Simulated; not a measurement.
# LiGaO4B, a composed functional: a self-consistent calculation at fixed positions

Program: an electronic-structure code (development build), plane waves with its own PAW datasets. The cell is a known structure type with other elements put in, then strained and with its atoms displaced. It was generated, and needn't be a real material.

## Input

Lengths are in Å, energies in eV and positions fractional. Keys for the starting density, mixing and convergence are left out.

```yaml
crystal:
  lattice:
    - [0.007382, 4.399521, 0.000603]
    - [4.386503, 0.007382, -0.011789]
    - [2.206066, 2.202984, -3.402187]
  atoms:
    - { symbol: Li, position: [0.508126, 0.577346, 0.911516] }
    - { symbol: Ga, position: [0.739541, 0.253694, 0.470188] }
    - { symbol: O, position: [0.285746, 0.409881, 0.727225] }
    - { symbol: O, position: [0.552992, 0.99102, 0.307815] }
    - { symbol: O, position: [0.978608, 0.838795, 0.75999] }
    - { symbol: O, position: [0.143972, 0.712598, 0.265791] }
    - { symbol: B, position: [0.968997, 0.969552, 0.04589] }
kpoints:
  mp_grid: { grid: [5, 5, 5], shift: [0.0, 0.0, 0.5] }
magnetization:
  spin_polarized: false
scf:
  occupations: { method: fermi_dirac }
  lower_state_search: "off"
hamiltonian:
  pseudopotentials: { kind: paw }
  xc:
    exchange: { pbe: { weight: 1.0, kappa: 0.997, mu: 0.268 } }
    correlation: { pbe: { weight: 1.0, beta: 0.0605 } }
basis:
  ecutwfc: 420
```

## Result

- Free energy: -6459.5561 eV per cell, -922.7937 eV per atom (its zero depends on the PAW datasets)
- Energy extrapolated to zero smearing: -6459.4898 eV per cell
- Valence electrons: 43
- k-points at the start of the run: 63
- Spin: not polarised

Electrons near each atom are the smooth valence density's integral over a sphere (radii in Å: Li 1.40, Ga 1.40, O 0.95, B 1.15). The spheres may overlap, only waves up to 11 Å⁻¹ are summed, and the values aren't ionic charges.

| Atom | Electrons |
|---|---|
| Li 1 | 3.52 |
| Ga 2 | 11.99 |
| O 3 | 5.55 |
| O 4 | 5.57 |
| O 5 | 5.57 |
| O 6 | 5.61 |
| B 7 | 3.30 |

Long-wave Fourier components of the smooth valence density, as its integral over the cell times exp(-iG·r), in electrons:

| h k l | d, Å | Re | Im |
|---|---|---|---|
| 0 1 1 | 3.694 | 0.46 | 4.54 |
| 1 0 0 | 3.693 | 1.00 | 3.80 |
| 1 0 1 | 3.692 | 5.73 | -5.04 |
| 0 1 0 | 3.676 | 1.66 | -1.94 |
| 0 0 1 | 3.397 | -8.82 | -0.81 |
| 1 1 1 | 3.111 | -7.77 | -1.46 |
| 1 -1 0 | 3.101 | -8.27 | -0.49 |
| 1 1 2 | 2.299 | 8.41 | -7.34 |
| 1 -1 -1 | 2.295 | 11.1 | -12.7 |
| 1 1 0 | 2.290 | 8.69 | 10.2 |
| 1 -1 1 | 2.286 | 10.1 | 13.5 |
| 2 0 1 | 2.200 | 1.21 | 2.62 |
| 0 2 1 | 2.193 | 0.95 | 0.05 |
| 0 1 2 | 2.017 | -0.60 | -8.95 |

This state isn't known to be the ground state.
